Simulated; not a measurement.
# N4H8MnCl2, PBEsol +U: a self-consistent calculation at fixed positions

Program: an electronic-structure code (development build), plane waves with its own PAW datasets. The cell is disordered. It was generated, and needn't be a real material.

## Input

Lengths are in Å, energies in eV and positions fractional. Keys for the starting density, mixing and convergence are left out.

```yaml
crystal:
  lattice:
    - [6.601949, 0.349717, 0.368282]
    - [1.027745, 4.815092, -0.137084]
    - [-0.625145, 0.311615, 5.289343]
  atoms:
    - { symbol: "N", position: [0.786018, 0.239445, 0.727237] }
    - { symbol: "N", position: [0.161496, 0.391304, 0.148402] }
    - { symbol: "N", position: [0.614773, 0.069744, 0.024952] }
    - { symbol: "N", position: [0.381526, 0.759909, 0.84538] }
    - { symbol: H, position: [0.409026, 0.101846, 0.274028] }
    - { symbol: H, position: [0.909458, 0.402534, 0.323328] }
    - { symbol: H, position: [0.139979, 0.224301, 0.821428] }
    - { symbol: H, position: [0.799377, 0.450038, 0.037256] }
    - { symbol: Mn, position: [0.515762, 0.570996, 0.353016] }
    - { symbol: Cl, position: [0.020382, 0.917928, 0.057445] }
    - { symbol: Cl, position: [0.076728, 0.632818, 0.590267] }
    - { symbol: H, position: [0.217495, 0.002139, 0.380036] }
    - { symbol: H, position: [0.333922, 0.124887, 0.61561] }
    - { symbol: H, position: [0.740082, 0.877336, 0.606117] }
    - { symbol: H, position: [0.042056, 0.142003, 0.557623] }
kpoints:
  mp_grid: { grid: [3, 4, 4], shift: [0.0, 0.0, 0.0] }
magnetization:
  spin_polarized: false
scf:
  occupations: { method: fermi_dirac, width: 0.014 }
  lower_state_search: "off"
hamiltonian:
  pseudopotentials: { kind: paw }
  xc: pbesol
  hubbard:
    projectors: all-electron-ortho-atomic
    sites: [{ species: Mn, l: d, u_eff: 6.18 }]
basis:
  ecutwfc: 420
```

## Result

- Free energy: -7593.0691 eV per cell, -506.2046 eV per atom (its zero depends on the PAW datasets)
- Energy extrapolated to zero smearing: -7593.0658 eV per cell
- Valence electrons: 57
- k-points at the start of the run: 26
- Spin: not polarised

Electrons near each atom are the smooth valence density's integral over a sphere (radii in Å: N 1.02, H 0.66, Mn 1.40, Cl 1.28). The spheres may overlap, only waves up to 11 Å⁻¹ are summed, and the values aren't ionic charges.

| Atom | Electrons |
|---|---|
| N 1 | 4.15 |
| N 2 | 4.15 |
| N 3 | 4.09 |
| N 4 | 4.09 |
| H 5 | 0.43 |
| H 6 | 0.42 |
| H 7 | 0.40 |
| H 8 | 0.39 |
| Mn 9 | 13.63 |
| Cl 10 | 5.92 |
| Cl 11 | 6.01 |
| H 12 | 0.44 |
| H 13 | 0.40 |
| H 14 | 0.38 |
| H 15 | 0.44 |

Eigenvalues of the Hubbard occupation matrices (for one spin):

- Mn 9 3d: 0.01 0.02 0.93 0.94 0.94

Long-wave Fourier components of the smooth valence density, as its integral over the cell times exp(-iG·r), in electrons:

| h k l | d, Å | Re | Im |
|---|---|---|---|
| 1 0 0 | 6.385 | -4.27 | -2.47 |
| 0 0 1 | 5.325 | -0.50 | -5.78 |
| 0 1 0 | 4.758 | -7.54 | 4.98 |
| 1 1 0 | 4.399 | 12.6 | -1.39 |
| 1 0 -1 | 4.220 | 6.13 | -7.75 |
| 1 0 1 | 3.970 | 2.45 | 7.48 |
| 0 1 1 | 3.585 | 13.1 | 4.19 |
| 0 1 -1 | 3.511 | 10.1 | -11.6 |
| 1 1 -1 | 3.431 | -1.19 | 5.61 |
| 1 -1 0 | 3.415 | 1.44 | 6.81 |
| 1 1 1 | 3.353 | -6.00 | 2.82 |
| 2 0 0 | 3.192 | 11.4 | -6.97 |
| 2 1 0 | 3.040 | -7.98 | 13.1 |
| 1 -1 -1 | 2.940 | -6.38 | 14.2 |

A later search on this cell and these settings reached a state 2.3 meV per atom lower, so the state above isn't the ground state.
